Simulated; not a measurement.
# YOs2Si3F6Ba, a composed functional: a self-consistent calculation at fixed positions

Program: an electronic-structure code (development build), plane waves with its own PAW datasets. The cell is a stack of two films. It was generated, and needn't be a real material.

## Input

Lengths are in Å, energies in eV and positions fractional. Keys for the starting density, mixing and convergence are left out.

```yaml
crystal:
  lattice:
    - [5.220281, 0.033135, 0.135197]
    - [-2.017758, -5.844805, -0.172698]
    - [0.191333, 0.161, 7.212528]
  atoms:
    - { symbol: "Y", position: [0.758704, 0.410821, 0.102904] }
    - { symbol: Os, position: [0.725294, 0.898608, 0.286419] }
    - { symbol: Os, position: [0.250134, 0.404341, 0.280413] }
    - { symbol: Si, position: [0.125327, 0.04822, 0.08745] }
    - { symbol: Si, position: [0.354259, 0.7716, 0.112326] }
    - { symbol: F, position: [0.172926, 0.232875, 0.556095] }
    - { symbol: F, position: [0.16553, 0.236224, 0.882534] }
    - { symbol: F, position: [0.827529, 0.400649, 0.692831] }
    - { symbol: F, position: [0.653502, 0.054837, 0.867491] }
    - { symbol: F, position: [0.974205, 0.900032, 0.70288] }
    - { symbol: F, position: [0.660877, 0.054545, 0.551322] }
    - { symbol: Si, position: [0.906605, 0.123418, 0.710001] }
    - { symbol: Ba, position: [0.410733, 0.644572, 0.711052] }
kpoints:
  mp_grid: { grid: [4, 3, 3], shift: [0.5, 0.5, 0.5] }
magnetization:
  spin_polarized: false
scf:
  occupations: { method: fermi_dirac }
  lower_state_search: "off"
hamiltonian:
  pseudopotentials: { kind: paw }
  xc: { exchange: r2scan, correlation: pbesol }
basis:
  ecutwfc: 500
```

## Result

- Free energy: -39457.0086 eV per cell, -3035.1545 eV per atom (its zero depends on the PAW datasets)
- Energy extrapolated to zero smearing: -39456.9581 eV per cell
- Valence electrons: 107
- k-points at the start of the run: 18
- Spin: not polarised

Electrons near each atom are the smooth valence density's integral over a sphere (radii in Å: Y 1.40, Os 1.40, Si 1.40, F 0.96, Ba 1.40). The spheres may overlap, only waves up to 11 Å⁻¹ are summed, and the values aren't ionic charges.

| Atom | Electrons |
|---|---|
| Y 1 | 8.76 |
| Os 2 | 14.84 |
| Os 3 | 14.78 |
| Si 4 | 3.73 |
| Si 5 | 3.67 |
| F 6 | 6.85 |
| F 7 | 6.85 |
| F 8 | 6.76 |
| F 9 | 6.88 |
| F 10 | 6.92 |
| F 11 | 6.87 |
| Si 12 | 7.92 |
| Ba 13 | 7.41 |

Long-wave Fourier components of the smooth valence density, as its integral over the cell times exp(-iG·r), in electrons:

| h k l | d, Å | Re | Im |
|---|---|---|---|
| 0 0 1 | 7.200 | -3.57 | -0.86 |
| 0 1 0 | 5.828 | 6.48 | -15.6 |
| 1 0 0 | 4.921 | 3.47 | 7.99 |
| 0 1 -1 | 4.628 | -8.59 | -8.70 |
| 1 -1 0 | 4.580 | 10.9 | 30.0 |
| 0 1 1 | 4.438 | 0.22 | 6.71 |
| 1 0 1 | 4.132 | -2.67 | 7.12 |
| 1 0 -1 | 3.998 | 1.19 | -6.01 |
| 1 -1 1 | 3.986 | 3.09 | -17.3 |
| 1 -1 -1 | 3.753 | -13.4 | -1.47 |
| 0 0 2 | 3.600 | -22.6 | -6.55 |
| 1 1 0 | 3.265 | -10.8 | 9.57 |
| 0 1 -2 | 3.123 | 4.11 | -15.8 |
| 0 1 2 | 3.006 | 5.09 | -1.67 |

This state isn't known to be the ground state.
